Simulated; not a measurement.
# Ni9Gd3, a composed functional: a self-consistent calculation at fixed positions

Program: an electronic-structure code (development build), plane waves with its own PAW datasets. The cell is a known structure type with other elements put in, at an estimated volume. It was generated, and needn't be a real material.

## Input

Lengths are in Å, energies in eV and positions fractional. Keys for the starting density, mixing and convergence are left out.

```yaml
crystal:
  lattice:
    - [5.13310696, 0.0, 0.0]
    - [-2.56655348, 4.44540306, 0.0]
    - [-2.56655348, 1.48180136, 8.18292876]
  atoms:
    - { symbol: Ni, position: [0.595, 0.405, 0.246] }
    - { symbol: Ni, position: [0.595, 0.944, 0.246] }
    - { symbol: Ni, position: [0.056, 0.405, 0.246] }
    - { symbol: Ni, position: [0.405, 0.595, 0.754] }
    - { symbol: Ni, position: [0.944, 0.595, 0.754] }
    - { symbol: Ni, position: [0.405, 0.056, 0.754] }
    - { symbol: Ni, position: [0.334, 0.666, 0.002] }
    - { symbol: Ni, position: [0.666, 0.334, 0.998] }
    - { symbol: Gd, position: [0.0, 0.0, 0.0] }
    - { symbol: Ni, position: [0.5, 0.5, 0.5] }
    - { symbol: Gd, position: [0.142, 0.858, 0.426] }
    - { symbol: Gd, position: [0.858, 0.142, 0.574] }
kpoints:
  mp_grid: { grid: [4, 4, 3], shift: [0.5, 0.5, 0.0] }
magnetization:
  spin_polarized: false
scf:
  occupations: { method: fermi_dirac }
  lower_state_search: "off"
hamiltonian:
  pseudopotentials: { kind: paw }
  xc:
    exchange: { pbe: { weight: 1.0, kappa: 1.266, mu: 0.1687 } }
    correlation: pbe
basis:
  ecutwfc: 420
```

## Result

- Free energy: -80203.7933 eV per cell, -6683.6494 eV per atom (its zero depends on the PAW datasets)
- Energy extrapolated to zero smearing: -80202.3583 eV per cell
- Valence electrons: 216
- k-points at the start of the run: 16
- Spin: not polarised

Electrons near each atom are the smooth valence density's integral over a sphere (radii in Å: Ni 1.38, Gd 1.40). The spheres may overlap, only waves up to 11 Å⁻¹ are summed, and the values aren't ionic charges.

| Atom | Electrons |
|---|---|
| Ni 1 | 17.67 |
| Ni 2 | 17.67 |
| Ni 3 | 17.67 |
| Ni 4 | 17.67 |
| Ni 5 | 17.67 |
| Ni 6 | 17.67 |
| Ni 7 | 17.63 |
| Ni 8 | 17.63 |
| Gd 9 | 15.81 |
| Ni 10 | 17.57 |
| Gd 11 | 15.96 |
| Gd 12 | 15.96 |

Long-wave Fourier components of the smooth valence density, as its integral over the cell times exp(-iG·r), in electrons:

| h k l | d, Å | Re | Im |
|---|---|---|---|
| 0 0 1 | 8.183 | 6.86 | 0.00 |
| 0 1 0 | 4.374 | -23.2 | 0.00 |
| 1 0 0 | 4.374 | -23.2 | 0.00 |
| 1 -1 -1 | 4.374 | -23.3 | 0.00 |
| 1 0 -1 | 4.180 | -16.8 | 0.00 |
| 1 -1 0 | 4.180 | -16.8 | 0.00 |
| 0 1 1 | 4.180 | -16.8 | 0.00 |
| 0 0 2 | 4.091 | -17.2 | 0.00 |
| 0 1 -1 | 3.600 | 12.1 | 0.00 |
| 1 0 1 | 3.600 | 12.1 | 0.00 |
| 1 -1 -2 | 3.600 | 12.1 | 0.00 |
| 0 1 2 | 3.295 | -3.01 | 0.00 |
| 1 0 -2 | 3.295 | -3.01 | 0.00 |
| 1 -1 1 | 3.295 | -3.00 | 0.00 |

This state isn't known to be the ground state.
